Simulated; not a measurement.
# I6Y2, a composed functional: a self-consistent calculation at fixed positions

Program: an electronic-structure code (development build), plane waves with its own PAW datasets. The cell is strained, with displaced atoms. It was generated, and needn't be a real material.

## Input

Lengths are in Å, energies in eV and positions fractional. Keys for the starting density, mixing and convergence are left out.

```yaml
crystal:
  lattice:
    - [7.575242, -0.02312, -0.087789]
    - [-3.807644, 6.583567, 0.059672]
    - [-3.875912, 2.219167, 7.038683]
  atoms:
    - { symbol: I, position: [0.087807, 0.579721, 0.254733] }
    - { symbol: I, position: [0.380616, 0.175235, 0.261763] }
    - { symbol: I, position: [0.789444, 0.968617, 0.213346] }
    - { symbol: I, position: [0.928629, 0.385169, 0.762451] }
    - { symbol: I, position: [0.555753, 0.791781, 0.737271] }
    - { symbol: I, position: [0.235053, 0.122096, 0.730075] }
    - { symbol: "Y", position: [0.117021, 0.824933, 0.443224] }
    - { symbol: "Y", position: [0.838266, 0.123478, 0.491305] }
kpoints:
  mp_grid: { grid: [3, 3, 3], shift: [0.5, 0.0, 0.5] }
magnetization:
  spin_polarized: false
scf:
  occupations: { method: fermi_dirac }
  lower_state_search: "off"
hamiltonian:
  pseudopotentials: { kind: paw }
  xc: { exchange: rpw86, correlation: lyp }
basis:
  ecutwfc: 420
```

## Result

- Free energy: -53150.6390 eV per cell, -6643.8299 eV per atom (its zero depends on the PAW datasets)
- Energy extrapolated to zero smearing: -53150.6390 eV per cell
- Valence electrons: 124
- k-points at the start of the run: 14
- Spin: not polarised

Electrons near each atom are the smooth valence density's integral over a sphere (radii in Å: I 1.40, Y 1.40). The spheres may overlap, only waves up to 11 Å⁻¹ are summed, and the values aren't ionic charges.

| Atom | Electrons |
|---|---|
| I 1 | 15.16 |
| I 2 | 15.21 |
| I 3 | 15.23 |
| I 4 | 15.09 |
| I 5 | 15.14 |
| I 6 | 15.15 |
| Y 7 | 8.97 |
| Y 8 | 8.86 |

Long-wave Fourier components of the smooth valence density, as the integral over the cell of the density times exp(-iG·r), in electrons:

| h k l | d, Å | Re | Im |
|---|---|---|---|
| 0 0 1 | 6.988 | -17.7 | -3.25 |
| 1 -1 -1 | 6.318 | 15.2 | 0.21 |
| 0 1 0 | 6.263 | 21.7 | -7.31 |
| 1 0 0 | 6.216 | 17.3 | -5.27 |
| 1 0 -1 | 5.596 | -4.62 | 10.9 |
| 0 1 1 | 5.580 | -4.11 | -6.36 |
| 1 -1 0 | 5.517 | -9.81 | 8.71 |
| 1 -1 -2 | 4.145 | -6.91 | 3.45 |
| 0 1 -1 | 4.088 | -11.4 | 5.08 |
| 1 0 1 | 4.056 | -7.60 | -2.04 |
| 1 -2 -1 | 3.802 | -9.42 | -4.35 |
| 2 -1 -1 | 3.787 | -31.5 | -3.59 |
| 1 1 0 | 3.783 | -23.3 | 0.01 |
| 1 0 -2 | 3.559 | -3.72 | 3.47 |

This state isn't known to be the ground state.
